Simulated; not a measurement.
# S2PdSb2, PBE +U: a self-consistent calculation at fixed positions

Program: an electronic-structure code (development build), plane waves with its own PAW datasets. The cell is a known structure type with other elements put in, then strained and with its atoms displaced. It was generated, and needn't be a real material.

## Input

Lengths are in Å, energies in eV and positions fractional. Keys for the starting density, mixing and convergence are left out.

```yaml
crystal:
  lattice:
    - [-0.012392, 0.014769, 3.330815]
    - [4.594963, -3.37147, 1.633735]
    - [4.584003, 3.340026, -1.667338]
  atoms:
    - { symbol: S, position: [0.732641, 0.802122, 0.225416] }
    - { symbol: S, position: [0.232693, 0.231763, 0.792654] }
    - { symbol: Pd, position: [0.95864, 0.020653, 0.974176], spin: 1.0 }
    - { symbol: Sb, position: [0.533881, 0.688377, 0.694218] }
    - { symbol: Sb, position: [0.441255, 0.326642, 0.297072] }
kpoints:
  mp_grid: { grid: [6, 4, 4], shift: [0.0, 0.5, 0.5] }
magnetization:
  spin_polarized: true
scf:
  occupations: { method: gaussian, width: 0.0213 }
hamiltonian:
  pseudopotentials: { kind: paw }
  xc: pbe
  hubbard:
    sites: [{ species: Pd, l: d, u_eff: 3.19 }]
    projectors: all-electron-ortho-atomic
basis:
  ecutwfc: 420
```

## Result

- Free energy: -21742.9226 eV per cell, -4348.5845 eV per atom (its zero depends on the PAW datasets)
- Energy extrapolated to zero smearing: -21742.9223 eV per cell
- Valence electrons: 60
- k-points at the start of the run: 48
- Spin: collinear, with every site's spin moment under 0.01 μB

Electrons near each atom are the smooth valence density's integral over a sphere (radii in Å: S 1.32, Pd 1.40, Sb 1.40). The spheres may overlap, only waves up to 11 Å⁻¹ are summed, and the values aren't ionic charges.

| Atom | Electrons |
|---|---|
| S 1 | 5.45 |
| S 2 | 5.77 |
| Pd 3 | 18.09 |
| Sb 4 | 12.84 |
| Sb 5 | 12.81 |

Eigenvalues of the Hubbard occupation matrices (spin up; spin down):

- Pd 3 4d: 0.75 0.94 0.96 0.97 0.98; 0.75 0.94 0.96 0.97 0.98

Long-wave Fourier components of the smooth valence density, as its integral over the cell times exp(-iG·r), in electrons:

| h k l | d, Å | Re | Im |
|---|---|---|---|
| 0 1 0 | 5.443 | 7.09 | -1.74 |
| 0 0 1 | 5.408 | 9.46 | 2.18 |
| 0 1 1 | 4.589 | 6.26 | -0.56 |
| 0 1 -1 | 3.363 | 25.5 | -4.78 |
| 1 0 -1 | 3.138 | 17.1 | 0.80 |
| 1 1 0 | 3.124 | 9.10 | 1.63 |
| 1 0 0 | 2.995 | -5.39 | 1.70 |
| 1 1 -1 | 2.974 | -7.57 | -0.56 |
| 0 2 1 | 2.792 | 27.2 | -2.39 |
| 0 1 2 | 2.778 | 26.1 | 2.01 |
| 0 2 0 | 2.721 | -3.88 | -0.94 |
| 0 0 2 | 2.704 | -6.60 | 3.14 |
| 1 -1 -1 | 2.519 | 17.1 | 2.95 |
| 1 0 -2 | 2.500 | 17.2 | -0.76 |

This state isn't known to be the ground state.
